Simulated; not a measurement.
# Ba2BiDyO6, r2SCAN: a self-consistent calculation at fixed positions

Program: an electronic-structure code (development build), plane waves with its own PAW datasets. The cell is disordered. It was generated, and needn't be a real material.

## Input

Lengths are in Å, energies in eV and positions fractional. Keys for the starting density, mixing and convergence are left out.

```yaml
crystal:
  lattice:
    - [5.693466, -0.976261, -0.659836]
    - [0.720313, 5.922992, 0.979672]
    - [0.723021, 0.047815, 4.997007]
  atoms:
    - { symbol: Ba, position: [0.136791, 0.218032, 0.98667] }
    - { symbol: Ba, position: [0.704461, 0.16787, 0.536502] }
    - { symbol: Bi, position: [0.484616, 0.894063, 0.140904] }
    - { symbol: Dy, position: [0.862456, 0.66847, 0.997454] }
    - { symbol: O, position: [0.257989, 0.06891, 0.490792] }
    - { symbol: O, position: [0.278379, 0.573706, 0.184328] }
    - { symbol: O, position: [0.046502, 0.784398, 0.537952] }
    - { symbol: O, position: [0.298179, 0.368644, 0.480725] }
    - { symbol: O, position: [0.388908, 0.611404, 0.797829] }
    - { symbol: O, position: [0.056809, 0.526741, 0.431539] }
kpoints:
  mp_grid: { grid: [3, 3, 4], shift: [0.0, 0.5, 0.5] }
magnetization:
  spin_polarized: false
scf:
  occupations: { method: fermi_dirac, width: 0.065 }
  lower_state_search: standard
hamiltonian:
  pseudopotentials: { kind: paw }
  xc: r2scan
basis:
  ecutwfc: 500
```

## Result

- Free energy: -38350.0411 eV per cell, -3835.0041 eV per atom (its zero depends on the PAW datasets)
- Energy extrapolated to zero smearing: -38349.9413 eV per cell
- Valence electrons: 91
- k-points at the start of the run: 18
- Spin: not polarised

Electrons near each atom are the smooth valence density's integral over a sphere (radii in Å: Ba 1.40, Bi 1.40, Dy 1.40, O 0.95). The spheres may overlap, only waves up to 11 Å⁻¹ are summed, and the values aren't ionic charges.

| Atom | Electrons |
|---|---|
| Ba 1 | 7.51 |
| Ba 2 | 7.44 |
| Bi 3 | 13.05 |
| Dy 4 | 17.86 |
| O 5 | 5.48 |
| O 6 | 5.53 |
| O 7 | 5.43 |
| O 8 | 5.48 |
| O 9 | 5.38 |
| O 10 | 5.50 |

Long-wave Fourier components of the smooth valence density, as its integral over the cell times exp(-iG·r), in electrons:

| h k l | d, Å | Re | Im |
|---|---|---|---|
| 0 1 0 | 5.925 | -5.82 | 15.4 |
| 1 0 0 | 5.797 | 4.69 | -10.3 |
| 0 0 1 | 4.957 | 6.65 | -8.16 |
| 1 -1 0 | 4.302 | -3.46 | -1.42 |
| 0 1 1 | 4.213 | -0.79 | 15.7 |
| 1 1 0 | 4.001 | -20.4 | 6.35 |
| 1 0 1 | 3.843 | -4.92 | 16.1 |
| 1 0 -1 | 3.696 | 3.07 | 8.01 |
| 0 1 -1 | 3.491 | -7.21 | 19.6 |
| 1 -1 -1 | 3.438 | 1.27 | -7.62 |
| 1 1 1 | 3.380 | -16.0 | -1.80 |
| 1 -1 1 | 3.088 | 9.07 | 8.41 |
| 0 2 0 | 2.962 | -3.47 | -13.6 |
| 1 1 -1 | 2.901 | -11.0 | -18.4 |

This state isn't known to be the ground state.
